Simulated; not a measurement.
# I6Cl2H2, PBE: a self-consistent calculation at fixed positions

Program: an electronic-structure code (development build), plane waves with its own PAW datasets. The cell is a known structure type with other elements put in, then strained and with its atoms displaced. It was generated, and needn't be a real material.

## Input

Lengths are in Å, energies in eV and positions fractional. Keys for the starting density, mixing and convergence are left out.

```yaml
crystal:
  lattice:
    - [3.57913, 6.147908, -0.174655]
    - [-3.427131, 6.060151, -0.136537]
    - [-0.042025, -0.198081, 7.786382]
  atoms:
    - { symbol: I, position: [0.345768, 0.694016, 0.999717] }
    - { symbol: I, position: [0.316443, 0.048817, 0.49945] }
    - { symbol: I, position: [0.947487, 0.354443, 0.00125] }
    - { symbol: I, position: [0.645786, 0.317879, 0.504415] }
    - { symbol: I, position: [0.683333, 0.963377, 0.997022] }
    - { symbol: I, position: [0.047708, 0.639631, 0.494548] }
    - { symbol: Cl, position: [0.664835, 0.669102, 0.094693] }
    - { symbol: Cl, position: [0.327718, 0.342306, 0.595259] }
    - { symbol: H, position: [0.674883, 0.674252, 0.257299] }
    - { symbol: H, position: [0.331021, 0.34515, 0.741225] }
kpoints:
  mp_grid: { grid: [3, 3, 3], shift: [0.5, 0.5, 0.0] }
magnetization:
  spin_polarized: false
scf:
  occupations: { method: fermi_dirac }
  lower_state_search: "off"
hamiltonian:
  pseudopotentials: { kind: paw }
  xc: pbe
basis:
  ecutwfc: 420
```

## Result

- Free energy: -47251.7583 eV per cell, -4725.1758 eV per atom (its zero depends on the PAW datasets)
- Energy extrapolated to zero smearing: -47251.6081 eV per cell
- Valence electrons: 118
- k-points at the start of the run: 14
- Spin: not polarised

Electrons near each atom are the smooth valence density's integral over a sphere (radii in Å: I 1.40, Cl 1.28, H 0.66). The spheres may overlap, only waves up to 11 Å⁻¹ are summed, and the values aren't ionic charges.

| Atom | Electrons |
|---|---|
| I 1 | 15.18 |
| I 2 | 15.24 |
| I 3 | 15.19 |
| I 4 | 15.18 |
| I 5 | 15.18 |
| I 6 | 15.25 |
| Cl 7 | 6.92 |
| Cl 8 | 7.15 |
| H 9 | 0.80 |
| H 10 | 1.00 |

Long-wave Fourier components of the smooth valence density, as its integral over the cell times exp(-iG·r), in electrons:

| h k l | d, Å | Re | Im |
|---|---|---|---|
| 0 0 1 | 7.779 | -0.06 | 0.06 |
| 1 0 0 | 6.139 | -7.69 | -0.07 |
| 1 1 0 | 6.097 | -6.75 | 0.20 |
| 0 1 0 | 6.010 | -7.87 | -0.81 |
| 1 1 -1 | 4.921 | 7.69 | -18.9 |
| 1 0 -1 | 4.901 | -5.28 | 19.5 |
| 0 1 -1 | 4.794 | -4.60 | 18.2 |
| 1 0 1 | 4.741 | 5.80 | 17.6 |
| 0 1 1 | 4.718 | 8.40 | 18.4 |
| 1 1 1 | 4.684 | -4.60 | -17.2 |
| 0 0 2 | 3.889 | 74.9 | -7.85 |
| 2 1 0 | 3.554 | -19.6 | 0.01 |
| 1 -1 0 | 3.502 | -25.3 | -0.28 |
| 1 2 0 | 3.479 | -24.3 | 0.43 |

This state isn't known to be the ground state.
